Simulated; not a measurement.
# Sb2Ti6, PBE: a self-consistent calculation at fixed positions

Program: an electronic-structure code (development build), plane waves with its own PAW datasets. The cell is strained, with displaced atoms. It was generated, and needn't be a real material.

## Input

Lengths are in Å, energies in eV and positions fractional. Keys for the starting density, mixing and convergence are left out.

```yaml
crystal:
  lattice:
    - [5.282756, 0.004979, 0.018237]
    - [0.004979, 5.359131, -0.052442]
    - [0.018237, -0.052442, 5.226097]
  atoms:
    - { symbol: Sb, position: [0.965215, 0.001076, 0.990584] }
    - { symbol: Sb, position: [0.506501, 0.471652, 0.491815] }
    - { symbol: Ti, position: [0.97654, 0.51867, 0.242241] }
    - { symbol: Ti, position: [0.994184, 0.5013, 0.739241] }
    - { symbol: Ti, position: [0.230561, 0.988031, 0.491423] }
    - { symbol: Ti, position: [0.748284, 0.000584, 0.512659] }
    - { symbol: Ti, position: [0.526286, 0.733229, 0.017027] }
    - { symbol: Ti, position: [0.516656, 0.255001, 0.992869] }
kpoints:
  mp_grid: { grid: [4, 4, 4], shift: [0.0, 0.0, 0.5] }
magnetization:
  spin_polarized: false
scf:
  occupations: { method: fermi_dirac }
  lower_state_search: "off"
hamiltonian:
  pseudopotentials: { kind: paw }
  xc: pbe
basis:
  ecutwfc: 420
```

## Result

- Free energy: -27969.5704 eV per cell, -3496.1963 eV per atom (its zero depends on the PAW datasets)
- Energy extrapolated to zero smearing: -27969.3590 eV per cell
- Valence electrons: 102
- k-points at the start of the run: 32
- Spin: not polarised

Electrons near each atom are the smooth valence density's integral over a sphere (radii in Å: Sb 1.40, Ti 1.40). The spheres may overlap, only waves up to 11 Å⁻¹ are summed, and the values aren't ionic charges.

| Atom | Electrons |
|---|---|
| Sb 1 | 13.36 |
| Sb 2 | 13.34 |
| Ti 3 | 10.96 |
| Ti 4 | 10.92 |
| Ti 5 | 10.86 |
| Ti 6 | 10.98 |
| Ti 7 | 10.94 |
| Ti 8 | 10.95 |

Long-wave Fourier components of the smooth valence density, as its integral over the cell times exp(-iG·r), in electrons:

| h k l | d, Å | Re | Im |
|---|---|---|---|
| 0 1 0 | 5.358 | -1.15 | -0.35 |
| 1 0 0 | 5.283 | 0.92 | 7.88 |
| 0 0 1 | 5.225 | -0.21 | -0.28 |
| 0 1 -1 | 3.779 | 0.38 | -0.29 |
| 1 1 0 | 3.766 | 5.70 | 3.27 |
| 1 -1 0 | 3.758 | 5.48 | -2.88 |
| 1 0 1 | 3.728 | 2.31 | 5.82 |
| 0 1 1 | 3.704 | 4.72 | 2.54 |
| 1 0 -1 | 3.702 | 2.68 | 2.45 |
| 1 -1 1 | 3.079 | -0.41 | 3.20 |
| 1 1 -1 | 3.068 | 1.37 | 0.40 |
| 1 1 1 | 3.042 | -3.00 | 0.58 |
| 1 -1 -1 | 3.024 | 3.05 | 4.03 |
| 0 2 0 | 2.679 | 28.9 | 0.99 |

This state isn't known to be the ground state.
